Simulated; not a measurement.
# Ni2S2Tl, a composed functional: a self-consistent calculation at fixed positions

Program: an electronic-structure code (development build), plane waves with its own PAW datasets. The cell is strained, with displaced atoms. It was generated, and needn't be a real material.

## Input

Lengths are in Å, energies in eV and positions fractional. Keys for the starting density, mixing and convergence are left out.

```yaml
crystal:
  lattice:
    - [-0.016255, 3.882601, 0.033397]
    - [3.88177, -0.016255, -0.002016]
    - [1.936151, 1.876938, -6.441043]
  atoms:
    - { symbol: Ni, position: [0.761738, 0.237507, 0.502143] }
    - { symbol: Ni, position: [0.254102, 0.774973, 0.495883] }
    - { symbol: S, position: [0.357768, 0.358507, 0.280442] }
    - { symbol: S, position: [0.660989, 0.644985, 0.720261] }
    - { symbol: Tl, position: [0.027977, 0.00038, 0.998717] }
kpoints:
  mp_grid: { grid: [5, 5, 3], shift: [0.5, 0.0, 0.0] }
magnetization:
  spin_polarized: false
scf:
  occupations: { method: cold, width: 0.0977 }
  lower_state_search: "off"
hamiltonian:
  pseudopotentials: { kind: paw }
  xc: { exchange: r2scan, correlation: pbe }
basis:
  ecutwfc: 500
```

## Result

- Free energy: -24958.9266 eV per cell, -4991.7853 eV per atom (its zero depends on the PAW datasets)
- Energy extrapolated to zero smearing: -24958.9284 eV per cell
- Valence electrons: 61
- k-points at the start of the run: 38
- Spin: not polarised

Electrons near each atom are the smooth valence density's integral over a sphere (radii in Å: Ni 1.38, S 1.32, Tl 1.40). The spheres may overlap, only waves up to 11 Å⁻¹ are summed, and the values aren't ionic charges.

| Atom | Electrons |
|---|---|
| Ni 1 | 17.54 |
| Ni 2 | 17.55 |
| S 3 | 5.35 |
| S 4 | 5.34 |
| Tl 5 | 11.18 |

Long-wave Fourier components of the smooth valence density, as its integral over the cell times exp(-iG·r), in electrons:

| h k l | d, Å | Re | Im |
|---|---|---|---|
| 0 0 1 | 6.456 | -24.4 | -0.11 |
| 1 0 0 | 3.736 | 4.91 | -1.26 |
| 0 1 1 | 3.718 | 0.87 | 0.20 |
| 0 1 0 | 3.716 | 7.51 | -0.11 |
| 1 0 1 | 3.700 | 2.10 | -1.04 |
| 0 0 2 | 3.228 | 30.1 | 0.50 |
| 1 0 -1 | 2.908 | 10.9 | -1.47 |
| 0 1 2 | 2.884 | 12.9 | -0.03 |
| 0 1 -1 | 2.881 | 7.20 | 0.06 |
| 1 0 2 | 2.858 | 12.1 | -1.35 |
| 1 -1 0 | 2.756 | -15.2 | -1.03 |
| 1 1 1 | 2.733 | -15.3 | 0.78 |
| 1 -1 -1 | 2.547 | 29.5 | -1.40 |
| 1 1 0 | 2.528 | 29.2 | -3.13 |

This state isn't known to be the ground state.
